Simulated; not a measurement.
# Zn4Se4, r2SCAN: a self-consistent calculation at fixed positions

Program: an electronic-structure code (development build), plane waves with its own PAW datasets. The cell is strained, with displaced atoms. It was generated, and needn't be a real material.

## Input

Lengths are in Å, energies in eV and positions fractional. Keys for the starting density, mixing and convergence are left out.

```yaml
crystal:
  lattice:
    - [-5.585929, -0.016292, -0.05758]
    - [0.05758, 0.024494, 5.565518]
    - [2.838047, 5.596735, 2.836043]
  atoms:
    - { symbol: Zn, position: [0.016604, 0.994649, 0.005201] }
    - { symbol: Zn, position: [0.494179, 0.496857, 0.00236] }
    - { symbol: Zn, position: [0.748772, 0.755818, 0.499495] }
    - { symbol: Zn, position: [0.245565, 0.251989, 0.504505] }
    - { symbol: Se, position: [0.876399, 0.112341, 0.254317] }
    - { symbol: Se, position: [0.388854, 0.623072, 0.258552] }
    - { symbol: Se, position: [0.624618, 0.881188, 0.746233] }
    - { symbol: Se, position: [0.117207, 0.386018, 0.729609] }
kpoints:
  mp_grid: { grid: [4, 4, 3], shift: [0.0, 0.0, 0.0] }
magnetization:
  spin_polarized: false
scf:
  occupations: { method: fermi_dirac, width: 0.0601 }
  lower_state_search: "off"
hamiltonian:
  pseudopotentials: { kind: paw }
  xc: r2scan
basis:
  ecutwfc: 500
```

## Result

- Free energy: -35221.7405 eV per cell, -4402.7176 eV per atom (its zero depends on the PAW datasets)
- Energy extrapolated to zero smearing: -35221.7405 eV per cell
- Valence electrons: 112
- k-points at the start of the run: 26
- Spin: not polarised

Electrons near each atom are the smooth valence density's integral over a sphere (radii in Å: Zn 1.40, Se 1.40). The spheres may overlap, only waves up to 11 Å⁻¹ are summed, and the values aren't ionic charges.

| Atom | Electrons |
|---|---|
| Zn 1 | 11.33 |
| Zn 2 | 11.30 |
| Zn 3 | 11.51 |
| Zn 4 | 11.42 |
| Se 5 | 15.23 |
| Se 6 | 15.25 |
| Se 7 | 15.20 |
| Se 8 | 15.26 |

Long-wave Fourier components of the smooth valence density, as its integral over the cell times exp(-iG·r), in electrons:

| h k l | d, Å | Re | Im |
|---|---|---|---|
| 0 0 1 | 5.576 | -3.29 | -0.32 |
| 1 0 -1 | 5.005 | -1.58 | -1.17 |
| 0 1 1 | 4.997 | 1.70 | -0.22 |
| 1 0 0 | 4.982 | -0.13 | -0.16 |
| 0 1 0 | 4.962 | 0.60 | 1.13 |
| 1 -1 -1 | 3.983 | 0.01 | -0.31 |
| 1 1 0 | 3.902 | -0.09 | 0.65 |
| 1 -1 -2 | 3.257 | 33.1 | -45.0 |
| 1 -1 0 | 3.225 | 35.2 | 45.3 |
| 1 1 1 | 3.200 | 34.9 | -46.2 |
| 1 1 -1 | 3.194 | 36.2 | 45.6 |
| 0 1 2 | 3.104 | -2.84 | 0.19 |
| 1 0 -2 | 3.103 | 2.36 | 0.04 |
| 1 0 1 | 3.087 | -0.39 | 0.45 |

This state isn't known to be the ground state.
